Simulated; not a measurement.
# Np2Na6O8, PBE: a self-consistent calculation at fixed positions

Program: an electronic-structure code (development build), plane waves with its own PAW datasets. The cell matches entry 7036442 of the Crystallography Open Database, at 1.046 times its volume per atom.

## Input

Lengths are in Å, energies in eV and positions fractional. Keys for the starting density, mixing and convergence are left out.

```yaml
crystal:
  lattice:
    - [0.0, 4.887197, 3.386959]
    - [0.0, -4.887197, 3.386959]
    - [6.777531, 0.0, -3.386959]
  atoms:
    - { symbol: Np, position: [0.13141, 0.13141, 0.26282] }
    - { symbol: Np, position: [0.86859, 0.86859, 0.73718] }
    - { symbol: Na, position: [0.6145, 0.6145, 0.229] }
    - { symbol: Na, position: [0.3855, 0.3855, 0.771] }
    - { symbol: Na, position: [0.5, 0.0, 0.0] }
    - { symbol: Na, position: [0.0, 0.5, 0.0] }
    - { symbol: Na, position: [0.75, 0.25, 0.5] }
    - { symbol: Na, position: [0.25, 0.75, 0.5] }
    - { symbol: O, position: [0.7508, 0.7508, 0.0] }
    - { symbol: O, position: [0.2492, 0.2492, 0.0] }
    - { symbol: O, position: [0.5, 0.5, 0.5] }
    - { symbol: O, position: [0.0, 0.0, 0.5] }
    - { symbol: O, position: [0.3446, 0.9154, 0.26] }
    - { symbol: O, position: [0.6554, 0.0846, 0.74] }
    - { symbol: O, position: [0.9154, 0.3446, 0.26] }
    - { symbol: O, position: [0.0846, 0.6554, 0.74] }
kpoints:
  mp_grid: { grid: [4, 4, 3], shift: [0.0, 0.0, 0.5] }
magnetization:
  spin_polarized: false
scf:
  occupations: { method: fermi_dirac }
  lower_state_search: "off"
hamiltonian:
  pseudopotentials: { kind: paw }
  xc: pbe
basis:
  ecutwfc: 420
```

## Result

- Free energy: -42601.7229 eV per cell, -2662.6077 eV per atom (its zero depends on the PAW datasets)
- Energy extrapolated to zero smearing: -42601.4009 eV per cell
- Valence electrons: 132
- k-points at the start of the run: 17
- Spin: not polarised

Electrons near each atom are the smooth valence density's integral over a sphere (radii in Å: Np 1.40, Na 1.40, O 0.95). The spheres may overlap, only waves up to 11 Å⁻¹ are summed, and the values aren't ionic charges.

| Atom | Electrons |
|---|---|
| Np 1 | 12.23 |
| Np 2 | 12.23 |
| Na 3 | 8.40 |
| Na 4 | 8.40 |
| Na 5 | 8.40 |
| Na 6 | 8.40 |
| Na 7 | 8.49 |
| Na 8 | 8.49 |
| O 9 | 5.60 |
| O 10 | 5.60 |
| O 11 | 5.62 |
| O 12 | 5.62 |
| O 13 | 5.63 |
| O 14 | 5.63 |
| O 15 | 5.63 |
| O 16 | 5.63 |

Long-wave Fourier components of the smooth valence density, as the integral over the cell of the density times exp(-iG·r), in electrons:

| h k l | d, Å | Re | Im |
|---|---|---|---|
| 0 0 1 | 6.777 | -1.23 | 0.00 |
| 0 1 0 | 5.150 | 6.27 | 0.00 |
| 0 1 -1 | 5.150 | 6.27 | 0.00 |
| 1 0 0 | 5.150 | 6.27 | 0.00 |
| 1 0 -1 | 5.150 | 6.27 | 0.00 |
| 1 -1 0 | 4.887 | 7.42 | 0.00 |
| 1 -1 1 | 3.964 | 1.79 | 0.00 |
| 1 -1 -1 | 3.964 | 1.79 | 0.00 |
| 0 1 1 | 3.508 | -7.85 | 0.00 |
| 0 1 -2 | 3.508 | -7.85 | 0.00 |
| 1 0 1 | 3.508 | -7.85 | 0.00 |
| 1 0 -2 | 3.508 | -7.85 | 0.00 |
| 0 0 2 | 3.389 | -0.08 | 0.00 |
| 1 1 -1 | 3.387 | 0.95 | 0.00 |

This state isn't known to be the ground state.
